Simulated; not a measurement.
# H2Fe2F3, r2SCAN: a self-consistent calculation at fixed positions

Program: an electronic-structure code (development build), plane waves with its own PAW datasets. The cell is a known structure type with other elements put in, at an estimated volume. It was generated, and needn't be a real material.

## Input

Lengths are in Å, energies in eV and positions fractional. Keys for the starting density, mixing and convergence are left out.

```yaml
crystal:
  lattice:
    - [3.0522244, 0.0, 0.0]
    - [-1.5261122, 2.64330627, 0.0]
    - [0.0, 0.0, 7.62808834]
  atoms:
    - { symbol: H, position: [0.3333, 0.6667, 0.5666] }
    - { symbol: H, position: [0.6667, 0.3333, 0.4334] }
    - { symbol: Fe, position: [0.6667, 0.3333, 0.8399] }
    - { symbol: Fe, position: [0.3333, 0.6667, 0.1601] }
    - { symbol: F, position: [0.3333, 0.6667, 0.6949] }
    - { symbol: F, position: [0.6667, 0.3333, 0.3051] }
    - { symbol: F, position: [0.0, 0.0, 0.0] }
kpoints:
  mp_grid: { grid: [7, 7, 3], shift: [0.0, 0.0, 0.5] }
magnetization:
  spin_polarized: true
scf:
  occupations: { method: fermi_dirac }
hamiltonian:
  pseudopotentials: { kind: paw }
  xc: r2scan
basis:
  ecutwfc: 500
```

## Result

- Free energy: -11426.1244 eV per cell, -1632.3035 eV per atom (its zero depends on the PAW datasets)
- Energy extrapolated to zero smearing: -11426.0857 eV per cell
- Valence electrons: 55
- k-points at the start of the run: 74 (the crystal's symmetry wasn't imposed)
- Spin: collinear
- Total spin moment of the cell: about 6.0 μB

Electrons near each atom are the smooth valence density's integral over a sphere (radii in Å: H 0.66, Fe 1.40, F 0.96). The spheres may overlap, only waves up to 11 Å⁻¹ are summed, and the values aren't ionic charges. The spin moments are the program's own, from other spheres that don't overlap.

| Atom | Electrons | Spin moment, μB |
|---|---|---|
| H 1 | 1.00 | -0.01 |
| H 2 | 1.00 | -0.01 |
| Fe 3 | 15.64 | 2.81 |
| Fe 4 | 15.64 | 2.81 |
| F 5 | 6.91 | 0.01 |
| F 6 | 6.91 | 0.01 |
| F 7 | 6.82 | 0.09 |

Long-wave Fourier components of the smooth valence density, as its integral over the cell times exp(-iG·r), in electrons:

| h k l | d, Å | Re | Im |
|---|---|---|---|
| 0 0 1 | 7.628 | 16.6 | 0.00 |
| 0 0 2 | 3.814 | -13.1 | 0.00 |
| 0 1 0 | 2.643 | -11.1 | 0.00 |
| 1 0 0 | 2.643 | -11.1 | -0.02 |
| 1 -1 0 | 2.643 | -11.1 | -0.02 |
| 0 0 3 | 2.543 | -7.58 | 0.00 |
| 0 1 1 | 2.498 | 8.27 | 0.00 |
| 0 1 -1 | 2.498 | -5.54 | 0.00 |
| 1 0 1 | 2.498 | -5.58 | 0.00 |
| 1 0 -1 | 2.498 | 8.28 | -0.02 |
| 1 -1 1 | 2.498 | 8.27 | -0.02 |
| 1 -1 -1 | 2.498 | -5.58 | 0.00 |
| 0 1 2 | 2.173 | 31.1 | 0.00 |
| 0 1 -2 | 2.173 | -8.31 | 0.00 |

This state isn't known to be the ground state.
